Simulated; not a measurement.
# Sn4Tb4Ni4, PBE: a self-consistent calculation at fixed positions

Program: an electronic-structure code (development build), plane waves with its own PAW datasets. The cell is a known structure type with other elements put in, at an estimated volume. It was generated, and needn't be a real material.

## Input

Lengths are in Å, energies in eV and positions fractional. Keys for the starting density, mixing and convergence are left out.

```yaml
crystal:
  lattice:
    - [7.279323, 0.0, 0.0]
    - [0.0, 4.5062, 0.0]
    - [0.0, 0.0, 7.727931]
  atoms:
    - { symbol: Sn, position: [0.301, 0.25, 0.41] }
    - { symbol: Sn, position: [0.199, 0.75, 0.91] }
    - { symbol: Sn, position: [0.801, 0.25, 0.09] }
    - { symbol: Sn, position: [0.699, 0.75, 0.59] }
    - { symbol: Tb, position: [0.0, 0.25, 0.7] }
    - { symbol: Tb, position: [0.5, 0.75, 0.2] }
    - { symbol: Tb, position: [0.5, 0.25, 0.8] }
    - { symbol: Tb, position: [0.0, 0.75, 0.3] }
    - { symbol: Ni, position: [0.199, 0.25, 0.09] }
    - { symbol: Ni, position: [0.301, 0.75, 0.59] }
    - { symbol: Ni, position: [0.699, 0.25, 0.41] }
    - { symbol: Ni, position: [0.801, 0.75, 0.91] }
kpoints:
  mp_grid: { grid: [3, 4, 3], shift: [0.5, 0.5, 0.0] }
magnetization:
  spin_polarized: false
scf:
  occupations: { method: fermi_dirac, width: 0.0131 }
  lower_state_search: "off"
hamiltonian:
  pseudopotentials: { kind: paw }
  xc: pbe
basis:
  ecutwfc: 420
```

## Result

- Free energy: -87215.7491 eV per cell, -7267.9791 eV per atom (its zero depends on the PAW datasets)
- Energy extrapolated to zero smearing: -87215.6899 eV per cell
- Valence electrons: 204
- k-points at the start of the run: 8
- Spin: not polarised

Electrons near each atom are the smooth valence density's integral over a sphere (radii in Å: Sn 1.40, Tb 1.40, Ni 1.38). The spheres may overlap, only waves up to 11 Å⁻¹ are summed, and the values aren't ionic charges.

| Atom | Electrons |
|---|---|
| Sn 1 | 12.46 |
| Sn 2 | 12.46 |
| Sn 3 | 12.46 |
| Sn 4 | 12.46 |
| Tb 5 | 16.89 |
| Tb 6 | 16.89 |
| Tb 7 | 16.89 |
| Tb 8 | 16.89 |
| Ni 9 | 17.54 |
| Ni 10 | 17.54 |
| Ni 11 | 17.54 |
| Ni 12 | 17.54 |

Long-wave Fourier components of the smooth valence density, as its integral over the cell times exp(-iG·r), in electrons:

| h k l | d, Å | Re | Im |
|---|---|---|---|
| 1 0 1 | 5.299 | 10.2 | 0.00 |
| 1 0 -1 | 5.299 | 10.2 | 0.00 |
| 0 1 1 | 3.893 | -1.32 | 0.00 |
| 0 1 -1 | 3.893 | 1.32 | 0.00 |
| 0 0 2 | 3.864 | -1.96 | 0.00 |
| 2 0 0 | 3.640 | -25.0 | 0.00 |
| 1 1 1 | 3.433 | -17.2 | 0.00 |
| 1 1 -1 | 3.433 | -17.2 | 0.00 |
| 1 -1 1 | 3.433 | 17.2 | 0.00 |
| 1 -1 -1 | 3.433 | 17.2 | 0.00 |
| 1 0 2 | 3.413 | -18.5 | 0.00 |
| 1 0 -2 | 3.413 | 18.5 | 0.00 |
| 2 0 1 | 3.293 | -6.88 | 0.00 |
| 2 0 -1 | 3.293 | 6.88 | 0.00 |

A later search on this cell and these settings reached a state 21 meV per atom lower, so the state above isn't the ground state.
